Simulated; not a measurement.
# Lu4Ge4Cd4, PBE: a self-consistent calculation at fixed positions

Program: an electronic-structure code (development build), plane waves with its own PAW datasets. The cell is a known structure type with other elements put in, at an estimated volume. It was generated, and needn't be a real material.

## Input

Lengths are in Å, energies in eV and positions fractional. Keys for the starting density, mixing and convergence are left out.

```yaml
crystal:
  lattice:
    - [7.405893, 0.0, 0.0]
    - [0.0, 4.302368, 0.0]
    - [0.0, 0.0, 8.512434]
  atoms:
    - { symbol: Lu, position: [0.02488, 0.25, 0.67835] }
    - { symbol: Lu, position: [0.47512, 0.75, 0.17835] }
    - { symbol: Lu, position: [0.52488, 0.25, 0.82165] }
    - { symbol: Lu, position: [0.97512, 0.75, 0.32165] }
    - { symbol: Ge, position: [0.2742, 0.25, 0.3765] }
    - { symbol: Ge, position: [0.2258, 0.75, 0.8765] }
    - { symbol: Ge, position: [0.7742, 0.25, 0.1235] }
    - { symbol: Ge, position: [0.7258, 0.75, 0.6235] }
    - { symbol: Cd, position: [0.1378, 0.25, 0.0572] }
    - { symbol: Cd, position: [0.3622, 0.75, 0.5572] }
    - { symbol: Cd, position: [0.6378, 0.25, 0.4428] }
    - { symbol: Cd, position: [0.8622, 0.75, 0.9428] }
kpoints:
  mp_grid: { grid: [3, 4, 2], shift: [0.5, 0.5, 0.0] }
magnetization:
  spin_polarized: false
scf:
  occupations: { method: cold, width: 0.0274 }
  lower_state_search: "off"
hamiltonian:
  pseudopotentials: { kind: paw }
  xc: pbe
basis:
  ecutwfc: 420
```

## Result

- Free energy: -109131.8694 eV per cell, -9094.3224 eV per atom (its zero depends on the PAW datasets)
- Energy extrapolated to zero smearing: -109131.8684 eV per cell
- Valence electrons: 236
- k-points at the start of the run: 8
- Spin: not polarised

Electrons near each atom are the smooth valence density's integral over a sphere (radii in Å: Lu 1.40, Ge 1.40, Cd 1.40). The spheres may overlap, only waves up to 11 Å⁻¹ are summed, and the values aren't ionic charges.

| Atom | Electrons |
|---|---|
| Lu 1 | 22.78 |
| Lu 2 | 22.78 |
| Lu 3 | 22.78 |
| Lu 4 | 22.78 |
| Ge 5 | 12.97 |
| Ge 6 | 12.97 |
| Ge 7 | 12.97 |
| Ge 8 | 12.97 |
| Cd 9 | 18.83 |
| Cd 10 | 18.83 |
| Cd 11 | 18.83 |
| Cd 12 | 18.83 |

Long-wave Fourier components of the smooth valence density, as its integral over the cell times exp(-iG·r), in electrons:

| h k l | d, Å | Re | Im |
|---|---|---|---|
| 1 0 1 | 5.587 | 10.3 | 0.00 |
| 1 0 -1 | 5.587 | 10.3 | 0.00 |
| 0 0 2 | 4.256 | -0.72 | 0.00 |
| 0 1 1 | 3.840 | 17.2 | 0.00 |
| 0 1 -1 | 3.840 | -17.2 | 0.00 |
| 2 0 0 | 3.703 | 21.6 | 0.00 |
| 1 0 2 | 3.690 | 2.86 | 0.00 |
| 1 0 -2 | 3.690 | -2.86 | 0.00 |
| 1 1 1 | 3.409 | -7.20 | 0.00 |
| 1 1 -1 | 3.409 | -7.20 | 0.00 |
| 1 -1 1 | 3.409 | 7.20 | 0.00 |
| 1 -1 -1 | 3.409 | 7.20 | 0.00 |
| 2 0 1 | 3.396 | 8.80 | 0.00 |
| 2 0 -1 | 3.396 | -8.80 | 0.00 |

This state isn't known to be the ground state.
